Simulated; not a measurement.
# Pd2Si2LuB, PBE: a self-consistent calculation at fixed positions

Program: an electronic-structure code (development build), plane waves with its own PAW datasets. The cell is a crystal's, with a point defect. It was generated, and needn't be a real material.

## Input

Lengths are in Å, energies in eV and positions fractional. Keys for the starting density, mixing and convergence are left out.

```yaml
crystal:
  lattice:
    - [0.004806, 4.236131, 0.000415]
    - [4.231761, 0.004806, 0.003233]
    - [2.114389, 2.119969, -5.105358]
  atoms:
    - { symbol: Pd, position: [0.774848, 0.252277, 0.496386] }
    - { symbol: Pd, position: [0.28708, 0.783039, 0.475929] }
    - { symbol: Si, position: [0.345351, 0.35164, 0.27076] }
    - { symbol: Si, position: [0.618561, 0.608095, 0.75411] }
    - { symbol: Lu, position: [0.03843, 0.042782, 0.967724] }
    - { symbol: B, position: [0.546386, 0.865213, 0.891185] }
kpoints:
  mp_grid: { grid: [5, 5, 4], shift: [0.5, 0.0, 0.0] }
magnetization:
  spin_polarized: false
scf:
  occupations: { method: fermi_dirac }
  lower_state_search: "off"
hamiltonian:
  pseudopotentials: { kind: paw }
  xc: pbe
basis:
  ecutwfc: 420
```

## Result

- Free energy: -30104.5162 eV per cell, -5017.4194 eV per atom (its zero depends on the PAW datasets)
- Energy extrapolated to zero smearing: -30104.4772 eV per cell
- Valence electrons: 72
- k-points at the start of the run: 51
- Spin: not polarised

Electrons near each atom are the smooth valence density's integral over a sphere (radii in Å: Pd 1.40, Si 1.40, Lu 1.40, B 1.15). The spheres may overlap, only waves up to 11 Å⁻¹ are summed, and the values aren't ionic charges.

| Atom | Electrons |
|---|---|
| Pd 1 | 17.65 |
| Pd 2 | 17.55 |
| Si 3 | 3.79 |
| Si 4 | 4.29 |
| Lu 5 | 23.00 |
| B 6 | 3.46 |

Long-wave Fourier components of the smooth valence density, as its integral over the cell times exp(-iG·r), in electrons:

| h k l | d, Å | Re | Im |
|---|---|---|---|
| 0 0 1 | 5.107 | -7.88 | 3.17 |
| 1 0 0 | 3.913 | 13.5 | -4.21 |
| 1 0 1 | 3.913 | 14.2 | -1.58 |
| 0 1 0 | 3.912 | 20.3 | -4.23 |
| 0 1 1 | 3.907 | 16.1 | 0.63 |
| 1 1 1 | 2.997 | -4.70 | -1.23 |
| 1 -1 0 | 2.990 | -4.55 | 3.77 |
| 0 1 -1 | 2.655 | 13.3 | -6.08 |
| 1 0 -1 | 2.654 | 16.7 | -6.10 |
| 1 0 2 | 2.654 | 18.0 | 1.32 |
| 0 1 2 | 2.651 | 15.3 | 3.07 |
| 1 1 0 | 2.586 | 31.7 | -14.5 |
| 1 1 2 | 2.584 | 36.2 | -5.36 |
| 1 -1 1 | 2.582 | 34.2 | 4.22 |

This state isn't known to be the ground state.
